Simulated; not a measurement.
# Pd2Ca, PBE: a self-consistent calculation at fixed positions

Program: an electronic-structure code (development build), plane waves with its own PAW datasets. The cell is a known structure type with other elements put in, at an estimated volume. It was generated, and needn't be a real material.

## Input

Lengths are in Å, energies in eV and positions fractional. Keys for the starting density, mixing and convergence are left out.

```yaml
crystal:
  lattice:
    - [0.0, 4.036063, 0.0]
    - [4.036063, 0.0, 0.0]
    - [2.018032, 2.018032, -4.702144]
  atoms:
    - { symbol: Pd, position: [0.75, 0.25, 0.5] }
    - { symbol: Pd, position: [0.25, 0.75, 0.5] }
    - { symbol: Ca, position: [0.0, 0.0, 0.0] }
kpoints:
  mp_grid: { grid: [5, 5, 4], shift: [0.0, 0.0, 0.5] }
magnetization:
  spin_polarized: false
scf:
  occupations: { method: gaussian, width: 0.0274 }
  lower_state_search: "off"
hamiltonian:
  pseudopotentials: { kind: paw }
  xc: pbe
basis:
  ecutwfc: 420
```

## Result

- Free energy: -15763.4850 eV per cell, -5254.4950 eV per atom (its zero depends on the PAW datasets)
- Energy extrapolated to zero smearing: -15763.4846 eV per cell
- Valence electrons: 46
- k-points at the start of the run: 30
- Spin: not polarised

Electrons near each atom are the smooth valence density's integral over a sphere (radii in Å: Pd 1.40, Ca 1.40). The spheres may overlap, only waves up to 11 Å⁻¹ are summed, and the values aren't ionic charges.

| Atom | Electrons |
|---|---|
| Pd 1 | 17.15 |
| Pd 2 | 17.15 |
| Ca 3 | 8.40 |

Long-wave Fourier components of the smooth valence density, as its integral over the cell times exp(-iG·r), in electrons:

| h k l | d, Å | Re | Im |
|---|---|---|---|
| 0 0 1 | 4.702 | -22.6 | 0.00 |
| 0 1 0 | 3.709 | 6.51 | 0.00 |
| 1 0 0 | 3.709 | 6.51 | 0.00 |
| 0 1 1 | 3.709 | 6.50 | 0.00 |
| 1 0 1 | 3.709 | 6.50 | 0.00 |
| 1 1 1 | 2.854 | -16.9 | 0.00 |
| 1 -1 0 | 2.854 | -16.9 | 0.00 |
| 0 1 2 | 2.476 | 4.65 | 0.00 |
| 0 1 -1 | 2.476 | 4.65 | 0.00 |
| 1 0 2 | 2.476 | 4.65 | 0.00 |
| 1 0 -1 | 2.476 | 4.65 | 0.00 |
| 1 1 0 | 2.440 | 23.8 | 0.00 |
| 1 1 2 | 2.440 | 23.8 | 0.00 |
| 1 -1 1 | 2.440 | 23.8 | 0.00 |

This state isn't known to be the ground state.
